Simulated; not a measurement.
# Fe2Zr4, PBE: a self-consistent calculation at fixed positions

Program: an electronic-structure code (development build), plane waves with its own PAW datasets. The cell is strained, with displaced atoms. It was generated, and needn't be a real material.

## Input

Lengths are in Å, energies in eV and positions fractional. Keys for the starting density, mixing and convergence are left out.

```yaml
crystal:
  lattice:
    - [-3.192296, 3.221793, 2.790643]
    - [3.160204, -3.251209, 2.78759]
    - [3.217096, 3.276009, -2.824207]
  atoms:
    - { symbol: Fe, position: [0.219973, 0.259775, 0.008943] }
    - { symbol: Fe, position: [0.714695, 0.736981, 0.992075] }
    - { symbol: Zr, position: [0.698537, 0.201525, 0.857131] }
    - { symbol: Zr, position: [0.14738, 0.291705, 0.497934] }
    - { symbol: Zr, position: [0.384955, 0.8318, 0.165925] }
    - { symbol: Zr, position: [0.801054, 0.641173, 0.45665] }
kpoints:
  mp_grid: { grid: [4, 4, 4], shift: [0.5, 0.5, 0.0] }
magnetization:
  spin_polarized: false
scf:
  occupations: { method: fermi_dirac }
  lower_state_search: "off"
hamiltonian:
  pseudopotentials: { kind: paw }
  xc: pbe
basis:
  ecutwfc: 420
```

## Result

- Free energy: -25696.6105 eV per cell, -4282.7684 eV per atom (its zero depends on the PAW datasets)
- Energy extrapolated to zero smearing: -25696.4808 eV per cell
- Valence electrons: 80
- k-points at the start of the run: 32
- Spin: not polarised

Electrons near each atom are the smooth valence density's integral over a sphere (radii in Å: Fe 1.40, Zr 1.40). The spheres may overlap, only waves up to 11 Å⁻¹ are summed, and the values aren't ionic charges.

| Atom | Electrons |
|---|---|
| Fe 1 | 15.95 |
| Fe 2 | 16.03 |
| Zr 3 | 10.12 |
| Zr 4 | 10.11 |
| Zr 5 | 10.22 |
| Zr 6 | 10.10 |

Long-wave Fourier components of the smooth valence density, as its integral over the cell times exp(-iG·r), in electrons:

| h k l | d, Å | Re | Im |
|---|---|---|---|
| 0 0 1 | 4.569 | 20.3 | -3.27 |
| 1 -1 0 | 4.534 | 20.2 | 7.57 |
| 0 1 -1 | 4.254 | -3.76 | 0.66 |
| 1 0 -1 | 4.222 | -2.44 | -1.15 |
| 1 0 0 | 4.211 | -1.69 | 3.49 |
| 0 1 0 | 4.175 | -2.74 | -2.24 |
| 1 -1 1 | 3.249 | 9.63 | 5.00 |
| 1 -1 -1 | 3.188 | 8.48 | 6.60 |
| 1 1 -1 | 2.789 | -0.71 | -5.50 |
| 0 1 -2 | 2.591 | -11.2 | -0.24 |
| 1 0 -2 | 2.568 | 17.6 | -1.49 |
| 1 -2 1 | 2.567 | 14.1 | -2.17 |
| 1 0 1 | 2.560 | -13.6 | 1.84 |
| 2 -1 0 | 2.559 | 16.2 | -1.32 |

This state isn't known to be the ground state.
